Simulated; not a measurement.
# Tb4Ru4As4O4, PBE: a self-consistent calculation at fixed positions

Program: an electronic-structure code (development build), plane waves with its own PAW datasets. The cell is disordered. It was generated, and needn't be a real material.

## Input

Lengths are in Å, energies in eV and positions fractional. Keys for the starting density, mixing and convergence are left out.

```yaml
crystal:
  lattice:
    - [7.092456, -0.489862, 0.542575]
    - [0.345129, 5.651759, 0.121283]
    - [0.532574, 0.268919, 7.439901]
  atoms:
    - { symbol: Tb, position: [0.215581, 0.873047, 0.577093] }
    - { symbol: Tb, position: [0.784466, 0.884937, 0.451189] }
    - { symbol: Tb, position: [0.245466, 0.420478, 0.878309] }
    - { symbol: Tb, position: [0.477531, 0.246051, 0.277254] }
    - { symbol: Ru, position: [0.123756, 0.631202, 0.245493] }
    - { symbol: Ru, position: [0.903463, 0.269637, 0.153832] }
    - { symbol: Ru, position: [0.661627, 0.464217, 0.715548] }
    - { symbol: Ru, position: [0.872219, 0.080703, 0.802315] }
    - { symbol: As, position: [0.522633, 0.038456, 0.751333] }
    - { symbol: As, position: [0.106449, 0.360964, 0.53969] }
    - { symbol: As, position: [0.311079, 0.957735, 0.034948] }
    - { symbol: As, position: [0.71711, 0.613839, 0.024253] }
    - { symbol: O, position: [0.044293, 0.858907, 0.977899] }
    - { symbol: O, position: [0.42361, 0.629977, 0.097098] }
    - { symbol: O, position: [0.555986, 0.687171, 0.271423] }
    - { symbol: O, position: [0.650353, 0.970293, 0.048091] }
kpoints:
  mp_grid: { grid: [3, 3, 3], shift: [0.0, 0.5, 0.5] }
magnetization:
  spin_polarized: false
scf:
  occupations: { method: fermi_dirac }
  lower_state_search: "off"
hamiltonian:
  pseudopotentials: { kind: paw }
  xc: pbe
basis:
  ecutwfc: 420
```

## Result

- Free energy: -84956.6065 eV per cell, -5309.7879 eV per atom (its zero depends on the PAW datasets)
- Energy extrapolated to zero smearing: -84954.9319 eV per cell
- Valence electrons: 224
- k-points at the start of the run: 14
- Spin: not polarised

Electrons near each atom are the smooth valence density's integral over a sphere (radii in Å: Tb 1.40, Ru 1.40, As 1.40, O 0.95). The spheres may overlap, only waves up to 11 Å⁻¹ are summed, and the values aren't ionic charges.

| Atom | Electrons |
|---|---|
| Tb 1 | 16.93 |
| Tb 2 | 16.89 |
| Tb 3 | 16.93 |
| Tb 4 | 16.87 |
| Ru 5 | 15.01 |
| Ru 6 | 14.87 |
| Ru 7 | 14.91 |
| Ru 8 | 14.93 |
| As 9 | 14.21 |
| As 10 | 14.06 |
| As 11 | 14.23 |
| As 12 | 14.09 |
| O 13 | 5.49 |
| O 14 | 5.62 |
| O 15 | 5.54 |
| O 16 | 5.53 |

Long-wave Fourier components of the smooth valence density, as its integral over the cell times exp(-iG·r), in electrons:

| h k l | d, Å | Re | Im |
|---|---|---|---|
| 0 0 1 | 7.371 | 17.0 | 1.62 |
| 1 0 0 | 7.054 | -3.32 | -2.00 |
| 0 1 0 | 5.652 | 7.09 | -1.89 |
| 1 0 1 | 5.511 | -12.2 | 1.79 |
| 1 0 -1 | 4.763 | -8.82 | 1.72 |
| 0 1 1 | 4.629 | 1.41 | 10.2 |
| 1 -1 0 | 4.444 | -6.78 | 6.63 |
| 1 1 0 | 4.378 | -2.62 | 7.33 |
| 0 1 -1 | 4.354 | -17.9 | -14.0 |
| 1 1 1 | 4.017 | 12.1 | -9.79 |
| 1 -1 1 | 3.878 | -5.13 | 6.48 |
| 1 -1 -1 | 3.738 | 2.40 | -5.25 |
| 0 0 2 | 3.685 | -3.08 | -12.7 |
| 1 1 -1 | 3.554 | -2.04 | -18.7 |

This state isn't known to be the ground state.
